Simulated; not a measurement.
# Ni4Sb4Si4, PBEsol: a self-consistent calculation at fixed positions

Program: an electronic-structure code (development build), plane waves with its own PAW datasets. The cell is a known structure type with other elements put in, then strained and with its atoms displaced. It was generated, and needn't be a real material.

## Input

Lengths are in Å, energies in eV and positions fractional. Keys for the starting density, mixing and convergence are left out.

```yaml
crystal:
  lattice:
    - [5.787312, -0.000839, -0.002127]
    - [-0.000839, 5.786306, 0.001128]
    - [-0.002127, 0.001128, 5.789494]
  atoms:
    - { symbol: Ni, position: [0.973825, 0.97675, 0.993931] }
    - { symbol: Ni, position: [0.533955, 0.016929, 0.478928] }
    - { symbol: Ni, position: [0.477739, 0.519142, 0.024253] }
    - { symbol: Ni, position: [0.020795, 0.472991, 0.527606] }
    - { symbol: Sb, position: [0.628568, 0.629498, 0.61533] }
    - { symbol: Sb, position: [0.870844, 0.365627, 0.115659] }
    - { symbol: Sb, position: [0.119972, 0.86282, 0.37877] }
    - { symbol: Sb, position: [0.375674, 0.117335, 0.876547] }
    - { symbol: Si, position: [0.397313, 0.377716, 0.368469] }
    - { symbol: Si, position: [0.115149, 0.628734, 0.87456] }
    - { symbol: Si, position: [0.89158, 0.110777, 0.612299] }
    - { symbol: Si, position: [0.618351, 0.876252, 0.097072] }
kpoints:
  mp_grid: { grid: [3, 3, 3], shift: [0.5, 0.5, 0.5] }
magnetization:
  spin_polarized: false
scf:
  occupations: { method: fermi_dirac }
  lower_state_search: "off"
hamiltonian:
  pseudopotentials: { kind: paw }
  xc: pbesol
basis:
  ecutwfc: 420
```

## Result

- Free energy: -51338.1573 eV per cell, -4278.1798 eV per atom (its zero depends on the PAW datasets)
- Energy extrapolated to zero smearing: -51338.0409 eV per cell
- Valence electrons: 148
- k-points at the start of the run: 14
- Spin: not polarised

Electrons near each atom are the smooth valence density's integral over a sphere (radii in Å: Ni 1.38, Sb 1.40, Si 1.40). The spheres may overlap, only waves up to 11 Å⁻¹ are summed, and the values aren't ionic charges.

| Atom | Electrons |
|---|---|
| Ni 1 | 18.30 |
| Ni 2 | 18.15 |
| Ni 3 | 18.23 |
| Ni 4 | 18.16 |
| Sb 5 | 13.34 |
| Sb 6 | 13.30 |
| Sb 7 | 13.36 |
| Sb 8 | 13.35 |
| Si 9 | 3.55 |
| Si 10 | 3.52 |
| Si 11 | 3.60 |
| Si 12 | 3.67 |

Long-wave Fourier components of the smooth valence density, as its integral over the cell times exp(-iG·r), in electrons:

| h k l | d, Å | Re | Im |
|---|---|---|---|
| 0 0 1 | 5.790 | 0.30 | -0.97 |
| 1 0 0 | 5.787 | 0.36 | 2.64 |
| 0 1 0 | 5.786 | 0.81 | 0.93 |
| 1 0 -1 | 4.095 | -0.90 | 8.47 |
| 0 1 1 | 4.093 | 0.92 | -11.9 |
| 1 -1 0 | 4.093 | -0.51 | -7.45 |
| 0 1 -1 | 4.092 | 0.51 | -10.1 |
| 1 0 1 | 4.091 | 0.32 | -10.3 |
| 1 1 0 | 4.091 | 0.61 | -8.00 |
| 1 -1 -1 | 3.343 | 38.7 | -10.3 |
| 1 1 -1 | 3.342 | 38.5 | 14.9 |
| 1 1 1 | 3.341 | 41.6 | -15.3 |
| 1 -1 1 | 3.341 | 39.0 | 7.56 |
| 0 0 2 | 2.895 | 54.8 | -3.92 |

This state isn't known to be the ground state.
